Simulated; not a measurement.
# YBaFe2Bi5, r2SCAN +U: a self-consistent calculation at fixed positions

Program: an electronic-structure code (development build), plane waves with its own PAW datasets. The cell is a slab in vacuum. It was generated, and needn't be a real material.

## Input

Lengths are in Å, energies in eV and positions fractional. Keys for the starting density, mixing and convergence are left out.

```yaml
crystal:
  lattice:
    - [4.813023, 0.0, 0.0]
    - [-0.486725, -9.087294, 0.0]
    - [0.0, 0.0, 15.526412]
  atoms:
    - { symbol: "Y", position: [0.008815, 0.497688, 0.076764] }
    - { symbol: Ba, position: [0.013429, 0.008136, 0.078594] }
    - { symbol: Fe, position: [0.547219, 0.271149, 0.237516] }
    - { symbol: Fe, position: [0.549822, 0.736789, 0.245321] }
    - { symbol: Bi, position: [0.546803, 0.004571, 0.236851] }
    - { symbol: Bi, position: [0.504191, 0.316616, 0.079248] }
    - { symbol: Bi, position: [0.511993, 0.6832, 0.073614] }
    - { symbol: Bi, position: [0.03994, 0.309947, 0.243079] }
    - { symbol: Bi, position: [0.030114, 0.688227, 0.236737] }
kpoints:
  mp_grid: { grid: [4, 2, 1], shift: [0.5, 0.0, 0.0] }
magnetization:
  spin_polarized: false
scf:
  occupations: { method: fermi_dirac }
  lower_state_search: "off"
hamiltonian:
  pseudopotentials: { kind: paw }
  xc: r2scan
  hubbard:
    projectors: all-electron-ortho-atomic
    sites: [{ species: Fe, l: d, u_eff: 3.25 }]
basis:
  ecutwfc: 500
```

## Result

- Free energy: -80840.4796 eV per cell, -8982.2755 eV per atom (its zero depends on the PAW datasets)
- Energy extrapolated to zero smearing: -80840.3507 eV per cell
- Valence electrons: 128
- k-points at the start of the run: 4
- Spin: not polarised

Electrons near each atom are the smooth valence density's integral over a sphere (radii in Å: Y 1.40, Ba 1.40, Fe 1.40, Bi 1.40). The spheres may overlap, only waves up to 11 Å⁻¹ are summed, and the values aren't ionic charges.

| Atom | Electrons |
|---|---|
| Y 1 | 9.03 |
| Ba 2 | 7.36 |
| Fe 3 | 16.00 |
| Fe 4 | 15.82 |
| Bi 5 | 13.04 |
| Bi 6 | 13.11 |
| Bi 7 | 13.04 |
| Bi 8 | 13.04 |
| Bi 9 | 13.05 |

Eigenvalues of the Hubbard occupation matrices (for one spin):

- Fe 3 3d: 0.26 0.54 0.86 0.92 0.96
- Fe 4 3d: 0.19 0.52 0.88 0.94 0.97

Long-wave Fourier components of the smooth valence density, as its integral over the cell times exp(-iG·r), in electrons:

| h k l | d, Å | Re | Im |
|---|---|---|---|
| 0 0 1 | 15.526 | 48.3 | -98.1 |
| 0 1 0 | 9.087 | -12.4 | -0.96 |
| 0 1 1 | 7.843 | -11.8 | 4.85 |
| 0 1 -1 | 7.843 | -9.78 | -5.95 |
| 0 0 2 | 7.763 | -44.5 | -45.7 |
| 0 1 2 | 5.903 | -8.34 | 9.62 |
| 0 1 -2 | 5.903 | -5.48 | -8.27 |
| 0 0 3 | 5.176 | -7.39 | 24.0 |
| 1 0 0 | 4.806 | -24.3 | 6.90 |
| 1 0 1 | 4.591 | -2.33 | 19.7 |
| 1 0 -1 | 4.591 | -15.7 | -18.4 |
| 0 2 0 | 4.544 | -33.4 | 0.11 |
| 0 1 3 | 4.497 | -2.61 | 12.2 |
| 0 1 -3 | 4.497 | -1.84 | -8.46 |

This state isn't known to be the ground state.
